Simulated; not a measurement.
# Pt3Y, PBE: a self-consistent calculation at fixed positions

Program: an electronic-structure code (development build), plane waves with its own PAW datasets. The cell is strained, with displaced atoms. It was generated, and needn't be a real material.

## Input

Lengths are in Å, energies in eV and positions fractional. Keys for the starting density, mixing and convergence are left out.

```yaml
crystal:
  lattice:
    - [4.045991, 0.006179, -0.088815]
    - [0.006179, 4.143107, 0.083629]
    - [-0.088815, 0.083629, 4.042609]
  atoms:
    - { symbol: Pt, position: [0.05892, 0.46385, 0.472018] }
    - { symbol: Pt, position: [0.432778, 0.03609, 0.469924] }
    - { symbol: Pt, position: [0.572341, 0.499573, 0.009485] }
    - { symbol: "Y", position: [0.959132, 0.965784, 0.976669] }
kpoints:
  mp_grid: { grid: [5, 4, 5], shift: [0.0, 0.5, 0.0] }
magnetization:
  spin_polarized: false
scf:
  occupations: { method: fermi_dirac }
  lower_state_search: "off"
hamiltonian:
  pseudopotentials: { kind: paw }
  xc: pbe
basis:
  ecutwfc: 420
```

## Result

- Free energy: -41419.6098 eV per cell, -10354.9024 eV per atom (its zero depends on the PAW datasets)
- Energy extrapolated to zero smearing: -41419.5690 eV per cell
- Valence electrons: 65
- k-points at the start of the run: 50
- Spin: not polarised

Electrons near each atom are the smooth valence density's integral over a sphere (radii in Å: Pt 1.40, Y 1.40). The spheres may overlap, only waves up to 11 Å⁻¹ are summed, and the values aren't ionic charges.

| Atom | Electrons |
|---|---|
| Pt 1 | 17.26 |
| Pt 2 | 17.27 |
| Pt 3 | 17.15 |
| Y 4 | 9.32 |

Long-wave Fourier components of the smooth valence density, as its integral over the cell times exp(-iG·r), in electrons:

| h k l | d, Å | Re | Im |
|---|---|---|---|
| 0 1 0 | 4.141 | -6.64 | -4.63 |
| 1 0 0 | 4.043 | -5.01 | -2.65 |
| 0 0 1 | 4.037 | -6.05 | -4.66 |
| 0 1 1 | 2.952 | -6.70 | 7.05 |
| 1 0 -1 | 2.922 | -3.41 | 12.6 |
| 1 1 0 | 2.899 | -6.74 | -2.91 |
| 1 -1 0 | 2.886 | -2.57 | -4.89 |
| 0 1 -1 | 2.833 | -4.51 | 4.40 |
| 1 0 1 | 2.796 | -6.01 | 14.7 |
| 1 -1 -1 | 2.418 | 25.5 | -5.88 |
| 1 1 -1 | 2.358 | 27.2 | -4.47 |
| 1 1 1 | 2.352 | 26.0 | 1.51 |
| 1 -1 1 | 2.284 | 22.8 | -0.59 |
| 0 2 0 | 2.070 | 21.6 | 1.25 |

This state isn't known to be the ground state.
